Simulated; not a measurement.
# Cr2Pb4O10, revPBE: a self-consistent calculation at fixed positions

Program: an electronic-structure code (development build), plane waves with its own PAW datasets. The cell is a slab in vacuum. It was generated, and needn't be a real material.

## Input

Lengths are in Å, energies in eV and positions fractional. Keys for the starting density, mixing and convergence are left out.

```yaml
crystal:
  lattice:
    - [7.683139, 0.0, 0.0]
    - [-2.123037, -5.318979, 0.0]
    - [0.0, 0.0, 15.162564]
  atoms:
    - { symbol: Cr, position: [0.549374, 0.272918, 0.227662] }
    - { symbol: Cr, position: [0.002247, 0.963271, 0.363594] }
    - { symbol: Pb, position: [0.444621, 0.70804, 0.389992] }
    - { symbol: Pb, position: [0.181115, 0.581702, 0.195229] }
    - { symbol: O, position: [0.470589, 0.478591, 0.161171] }
    - { symbol: O, position: [0.073773, 0.288905, 0.406521] }
    - { symbol: O, position: [0.086045, 0.789321, 0.414443] }
    - { symbol: O, position: [0.493628, 0.991006, 0.165695] }
    - { symbol: O, position: [0.784816, 0.391771, 0.249643] }
    - { symbol: O, position: [0.723528, 0.846629, 0.330663] }
    - { symbol: O, position: [0.084676, 0.308893, 0.059357] }
    - { symbol: O, position: [0.060965, 0.746595, 0.085633] }
    - { symbol: Pb, position: [0.341674, 0.146872, 0.019515] }
    - { symbol: Pb, position: [0.801451, 0.882819, 0.115551] }
    - { symbol: O, position: [0.460559, 0.232636, 0.32436] }
    - { symbol: O, position: [0.087452, 0.055391, 0.253335] }
kpoints:
  mp_grid: { grid: [3, 4, 1], shift: [0.5, 0.5, 0.0] }
magnetization:
  spin_polarized: false
scf:
  occupations: { method: fermi_dirac }
  lower_state_search: "off"
hamiltonian:
  pseudopotentials: { kind: paw }
  xc: revpbe
basis:
  ecutwfc: 420
```

## Result

- Free energy: -60111.5007 eV per cell, -3756.9688 eV per atom (its zero depends on the PAW datasets)
- Energy extrapolated to zero smearing: -60111.4466 eV per cell
- Valence electrons: 144
- k-points at the start of the run: 6
- Spin: not polarised

Electrons near each atom are the smooth valence density's integral over a sphere (radii in Å: Cr 1.40, Pb 1.40, O 0.95). The spheres may overlap, only waves up to 11 Å⁻¹ are summed, and the values aren't ionic charges.

| Atom | Electrons |
|---|---|
| Cr 1 | 15.81 |
| Cr 2 | 15.04 |
| Pb 3 | 11.77 |
| Pb 4 | 11.78 |
| O 5 | 5.57 |
| O 6 | 5.44 |
| O 7 | 5.70 |
| O 8 | 5.59 |
| O 9 | 5.55 |
| O 10 | 5.53 |
| O 11 | 5.39 |
| O 12 | 5.46 |
| Pb 13 | 11.71 |
| Pb 14 | 11.69 |
| O 15 | 5.69 |
| O 16 | 5.51 |

Long-wave Fourier components of the smooth valence density, as its integral over the cell times exp(-iG·r), in electrons:

| h k l | d, Å | Re | Im |
|---|---|---|---|
| 0 0 1 | 15.163 | 11.7 | -100 |
| 0 0 2 | 7.581 | -19.4 | -1.03 |
| 1 0 0 | 7.136 | 0.79 | -15.2 |
| 1 0 1 | 6.457 | -8.12 | -1.58 |
| 1 0 -1 | 6.457 | -2.72 | -6.47 |
| 0 1 0 | 5.319 | 14.6 | -1.08 |
| 1 -1 0 | 5.311 | 16.9 | -7.35 |
| 1 0 2 | 5.196 | 14.5 | -7.99 |
| 1 0 -2 | 5.196 | 8.76 | -19.3 |
| 0 0 3 | 5.054 | 8.71 | -22.2 |
| 0 1 1 | 5.019 | -0.47 | -18.5 |
| 0 1 -1 | 5.019 | -0.33 | -6.77 |
| 1 -1 1 | 5.013 | -6.85 | -19.0 |
| 1 -1 -1 | 5.013 | 2.26 | -1.61 |

This state isn't known to be the ground state.
